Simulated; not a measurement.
# SC2H6, r2SCAN: a self-consistent calculation at fixed positions

Program: an electronic-structure code (development build), plane waves with its own PAW datasets. The system is an isolated atom, molecule or cluster in a periodic box.

## Input

Lengths are in Å, energies in eV and positions fractional. Keys for the starting density, mixing and convergence are left out.

```yaml
crystal:
  lattice:
    - [11.472411, 0.0, 0.0]
    - [0.0, 11.807782, 0.0]
    - [0.0, 0.0, 11.627945]
  atoms:
    - { symbol: S, position: [0.480442342, 0.596457868, 0.617583939] }
    - { symbol: C, position: [0.469373029, 0.541884468, 0.464877159] }
    - { symbol: C, position: [0.532649676, 0.433888072, 0.458799498] }
    - { symbol: H, position: [0.376668706, 0.634029628, 0.628369564] }
    - { symbol: H, position: [0.381536873, 0.535664061, 0.446622973] }
    - { symbol: H, position: [0.505673131, 0.608657539, 0.410718191] }
    - { symbol: H, position: [0.623331294, 0.443088564, 0.473868788] }
    - { symbol: H, position: [0.493108866, 0.365970372, 0.51890779] }
    - { symbol: H, position: [0.523590973, 0.401878436, 0.371630436] }
kpoints:
  mp_grid: { grid: [1, 1, 1], shift: [0.0, 0.0, 0.0] }
magnetization:
  spin_polarized: false
scf:
  occupations: { method: gaussian, width: 0.0305 }
  lower_state_search: "off"
hamiltonian:
  pseudopotentials: { kind: paw }
  xc: r2scan
basis:
  ecutwfc: 500
```

## Result

- Free energy: -1505.7263 eV per cell, -167.3029 eV per atom (its zero depends on the PAW datasets)
- Energy extrapolated to zero smearing: -1505.7263 eV per cell
- Valence electrons: 20
- k-points at the start of the run: 1
- Spin: not polarised

Electrons near each atom are the smooth valence density's integral over a sphere (radii in Å: S 1.32, C 1.06, H 0.66). The spheres may overlap, only waves up to 11 Å⁻¹ are summed, and the values aren't ionic charges.

| Atom | Electrons |
|---|---|
| S 1 | 5.66 |
| C 2 | 4.60 |
| C 3 | 4.69 |
| H 4 | 0.84 |
| H 5 | 0.96 |
| H 6 | 0.88 |
| H 7 | 0.92 |
| H 8 | 0.80 |
| H 9 | 0.89 |

Long-wave Fourier components of the smooth valence density, as its integral over the cell times exp(-iG·r), in electrons:

| h k l | d, Å | Re | Im |
|---|---|---|---|
| 0 1 0 | 11.808 | -16.6 | 2.63 |
| 0 0 1 | 11.628 | -16.6 | 1.25 |
| 1 0 0 | 11.472 | -18.2 | -1.10 |
| 0 1 1 | 8.285 | 11.2 | -2.12 |
| 0 1 -1 | 8.285 | 16.7 | -1.01 |
| 1 1 0 | 8.228 | 16.8 | -1.49 |
| 1 -1 0 | 8.228 | 13.4 | 3.17 |
| 1 0 1 | 8.167 | 16.1 | -0.35 |
| 1 0 -1 | 8.167 | 14.2 | 1.80 |
| 1 1 1 | 6.717 | -12.3 | 1.58 |
| 1 1 -1 | 6.717 | -15.9 | 0.06 |
| 1 -1 1 | 6.717 | -14.5 | -1.75 |
| 1 -1 -1 | 6.717 | -8.20 | -2.14 |
| 0 2 0 | 5.904 | 8.78 | -3.46 |

This state isn't known to be the ground state.
